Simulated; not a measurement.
# TlCl, a composed functional: a self-consistent calculation at fixed positions

Program: an electronic-structure code (development build), plane waves with its own PAW datasets. The cell matches entry 1011364 of the Crystallography Open Database, at 1.065 times its volume per atom.

## Input

Lengths are in Å, energies in eV and positions fractional. Keys for the starting density, mixing and convergence are left out.

```yaml
crystal:
  lattice:
    - [3.911439, 0.0, 0.0]
    - [0.0, 3.911439, 0.0]
    - [0.0, 0.0, 3.911439]
  atoms:
    - { symbol: Tl, position: [0.0, 0.0, 0.0] }
    - { symbol: Cl, position: [0.5, 0.5, 0.5] }
kpoints:
  mp_grid: { grid: [5, 5, 5], shift: [0.0, 0.0, 0.0] }
magnetization:
  spin_polarized: false
scf:
  occupations: { method: cold, width: 0.0203 }
  lower_state_search: "off"
hamiltonian:
  pseudopotentials: { kind: paw }
  xc: { exchange: slater, correlation: lda }
basis:
  ecutwfc: 420
```

## Result

- Free energy: -12192.3083 eV per cell, -6096.1542 eV per atom (its zero depends on the PAW datasets)
- Energy extrapolated to zero smearing: -12192.3083 eV per cell
- Valence electrons: 20
- k-points at the start of the run: 10
- Spin: not polarised

Electrons near each atom are the smooth valence density's integral over a sphere (radii in Å: Tl 1.40, Cl 1.28). The spheres may overlap, only waves up to 11 Å⁻¹ are summed, and the values aren't ionic charges.

| Atom | Electrons |
|---|---|
| Tl 1 | 11.09 |
| Cl 2 | 6.10 |

Long-wave Fourier components of the smooth valence density, as its integral over the cell times exp(-iG·r), in electrons:

| h k l | d, Å | Re | Im |
|---|---|---|---|
| 0 0 1 | 3.911 | 3.92 | 0.00 |
| 0 1 0 | 3.911 | 3.92 | 0.00 |
| 1 0 0 | 3.911 | 3.92 | 0.00 |
| 0 1 1 | 2.766 | 9.39 | 0.00 |
| 0 1 -1 | 2.766 | 9.39 | 0.00 |
| 1 0 1 | 2.766 | 9.39 | 0.00 |
| 1 0 -1 | 2.766 | 9.39 | 0.00 |
| 1 1 0 | 2.766 | 9.39 | 0.00 |
| 1 -1 0 | 2.766 | 9.39 | 0.00 |
| 1 1 1 | 2.258 | 2.84 | 0.00 |
| 1 1 -1 | 2.258 | 2.84 | 0.00 |
| 1 -1 1 | 2.258 | 2.84 | 0.00 |
| 1 -1 -1 | 2.258 | 2.84 | 0.00 |
| 0 0 2 | 1.956 | 4.91 | 0.00 |

This state isn't known to be the ground state.
